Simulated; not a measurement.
# Cl6CaBa2W, a composed functional: a self-consistent calculation at fixed positions

Program: an electronic-structure code (development build), plane waves with its own PAW datasets. The cell is a known structure type with other elements put in, then strained and with its atoms displaced. It was generated, and needn't be a real material.

## Input

Lengths are in Å, energies in eV and positions fractional. Keys for the starting density, mixing and convergence are left out.

```yaml
crystal:
  lattice:
    - [0.009801, 7.165745, 0.032459]
    - [7.227, 0.009801, 0.068544]
    - [3.569871, 3.564792, -5.010086]
  atoms:
    - { symbol: Cl, position: [0.26223, 0.209335, 0.010352] }
    - { symbol: Cl, position: [0.21679, 0.734318, 0.993005] }
    - { symbol: Cl, position: [0.718197, 0.782975, 0.010706] }
    - { symbol: Cl, position: [0.791924, 0.270629, 0.000789] }
    - { symbol: Ca, position: [0.502048, 0.497671, 0.995139] }
    - { symbol: Ba, position: [0.748628, 0.24682, 0.501769] }
    - { symbol: Ba, position: [0.243258, 0.751695, 0.500247] }
    - { symbol: W, position: [0.000785, 0.998841, 0.00237] }
    - { symbol: Cl, position: [0.22142, 0.220652, 0.556265] }
    - { symbol: Cl, position: [0.779798, 0.781062, 0.438967] }
kpoints:
  mp_grid: { grid: [3, 3, 4], shift: [0.0, 0.0, 0.5] }
magnetization:
  spin_polarized: false
scf:
  occupations: { method: fermi_dirac }
  lower_state_search: "off"
hamiltonian:
  pseudopotentials: { kind: paw }
  xc: { exchange: r2scan, correlation: pbe }
total_charge: 1
basis:
  ecutwfc: 500
```

## Result

- Free energy: -30672.2349 eV per cell, -3067.2235 eV per atom (its zero depends on the PAW datasets)
- Energy extrapolated to zero smearing: -30672.1498 eV per cell
- Valence electrons: 85
- k-points at the start of the run: 18
- Spin: not polarised

Electrons near each atom are the smooth valence density's integral over a sphere (radii in Å: Cl 1.28, Ca 1.40, Ba 1.40, W 1.40). The spheres may overlap, only waves up to 11 Å⁻¹ are summed, and the values aren't ionic charges.

| Atom | Electrons |
|---|---|
| Cl 1 | 6.33 |
| Cl 2 | 6.32 |
| Cl 3 | 6.31 |
| Cl 4 | 6.33 |
| Ca 5 | 8.46 |
| Ba 6 | 7.24 |
| Ba 7 | 7.24 |
| W 8 | 12.78 |
| Cl 9 | 6.41 |
| Cl 10 | 6.44 |

Long-wave Fourier components of the smooth valence density, as its integral over the cell times exp(-iG·r), in electrons:

| h k l | d, Å | Re | Im |
|---|---|---|---|
| 0 1 0 | 5.934 | 7.33 | 0.05 |
| 1 0 0 | 5.873 | 7.02 | -0.14 |
| 0 1 1 | 5.828 | 6.51 | -0.55 |
| 1 0 1 | 5.823 | 6.76 | -0.37 |
| 1 1 1 | 5.095 | 16.4 | -0.59 |
| 1 -1 0 | 5.081 | 16.5 | -0.08 |
| 0 0 1 | 5.060 | 17.9 | -0.52 |
| 1 1 0 | 3.626 | 15.6 | -0.74 |
| 0 2 1 | 3.613 | 16.7 | 0.69 |
| 1 -1 1 | 3.598 | 15.5 | -0.53 |
| 2 0 1 | 3.583 | 16.7 | 0.06 |
| 1 -1 -1 | 3.573 | 15.2 | 1.12 |
| 1 1 2 | 3.555 | 15.1 | 0.53 |
| 1 2 1 | 3.096 | -2.48 | -0.29 |

This state isn't known to be the ground state.
